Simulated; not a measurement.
# F12Bi2Ag, r2SCAN: a self-consistent calculation at fixed positions

Program: an electronic-structure code (development build), plane waves with its own PAW datasets. The cell is strained, with displaced atoms. It was generated, and needn't be a real material.

## Input

Lengths are in Å, energies in eV and positions fractional. Keys for the starting density, mixing and convergence are left out.

```yaml
crystal:
  lattice:
    - [5.182177, -0.120955, -0.015048]
    - [2.217309, 4.872816, -0.027068]
    - [0.087651, 2.193934, 8.590691]
  atoms:
    - { symbol: F, position: [0.32735, 0.239859, 0.22227] }
    - { symbol: F, position: [0.679519, 0.748474, 0.770239] }
    - { symbol: F, position: [0.139843, 0.796949, 0.284133] }
    - { symbol: F, position: [0.86217, 0.205264, 0.71528] }
    - { symbol: F, position: [0.677597, 0.776952, 0.126587] }
    - { symbol: F, position: [0.324367, 0.247703, 0.873285] }
    - { symbol: F, position: [0.775746, 0.21933, 0.370922] }
    - { symbol: F, position: [0.223541, 0.75693, 0.629985] }
    - { symbol: Bi, position: [0.727268, 0.037624, 0.22333] }
    - { symbol: Bi, position: [0.270524, 0.985035, 0.767638] }
    - { symbol: F, position: [0.693666, 0.771568, 0.431398] }
    - { symbol: F, position: [0.32543, 0.211854, 0.572365] }
    - { symbol: F, position: [0.812933, 0.254932, 0.044956] }
    - { symbol: F, position: [0.176473, 0.75588, 0.951236] }
    - { symbol: Ag, position: [0.502986, 0.484774, 0.501185] }
kpoints:
  mp_grid: { grid: [4, 4, 2], shift: [0.5, 0.5, 0.5] }
magnetization:
  spin_polarized: false
scf:
  occupations: { method: fermi_dirac }
  lower_state_search: "off"
hamiltonian:
  pseudopotentials: { kind: paw }
  xc: r2scan
basis:
  ecutwfc: 500
```

## Result

- Free energy: -42134.6818 eV per cell, -2808.9788 eV per atom (its zero depends on the PAW datasets)
- Energy extrapolated to zero smearing: -42134.6209 eV per cell
- Valence electrons: 133
- k-points at the start of the run: 16
- Spin: not polarised

Electrons near each atom are the smooth valence density's integral over a sphere (radii in Å: F 0.96, Bi 1.40, Ag 1.40). The spheres may overlap, only waves up to 11 Å⁻¹ are summed, and the values aren't ionic charges.

| Atom | Electrons |
|---|---|
| F 1 | 6.74 |
| F 2 | 6.69 |
| F 3 | 6.72 |
| F 4 | 6.74 |
| F 5 | 6.75 |
| F 6 | 6.71 |
| F 7 | 6.82 |
| F 8 | 6.75 |
| Bi 9 | 13.73 |
| Bi 10 | 13.41 |
| F 11 | 6.71 |
| F 12 | 6.79 |
| F 13 | 6.74 |
| F 14 | 6.68 |
| Ag 15 | 17.91 |

Long-wave Fourier components of the smooth valence density, as its integral over the cell times exp(-iG·r), in electrons:

| h k l | d, Å | Re | Im |
|---|---|---|---|
| 0 0 1 | 8.600 | -13.9 | 0.61 |
| 0 1 0 | 4.775 | 14.8 | -2.76 |
| 1 0 0 | 4.745 | -19.4 | 0.86 |
| 0 1 1 | 4.687 | 12.7 | -0.77 |
| 1 1 0 | 4.355 | 15.8 | 2.84 |
| 1 0 -1 | 4.336 | -8.29 | -0.19 |
| 0 0 2 | 4.300 | -10.5 | -1.84 |
| 1 1 1 | 4.112 | 9.70 | -1.41 |
| 1 0 1 | 3.994 | 39.4 | -0.05 |
| 0 1 -1 | 3.800 | 16.1 | 1.74 |
| 1 1 -1 | 3.692 | -34.7 | 0.30 |
| 0 1 2 | 3.671 | -34.7 | -1.42 |
| 1 0 -2 | 3.352 | -13.9 | -0.30 |
| 1 1 2 | 3.286 | 14.2 | 2.18 |

This state isn't known to be the ground state.
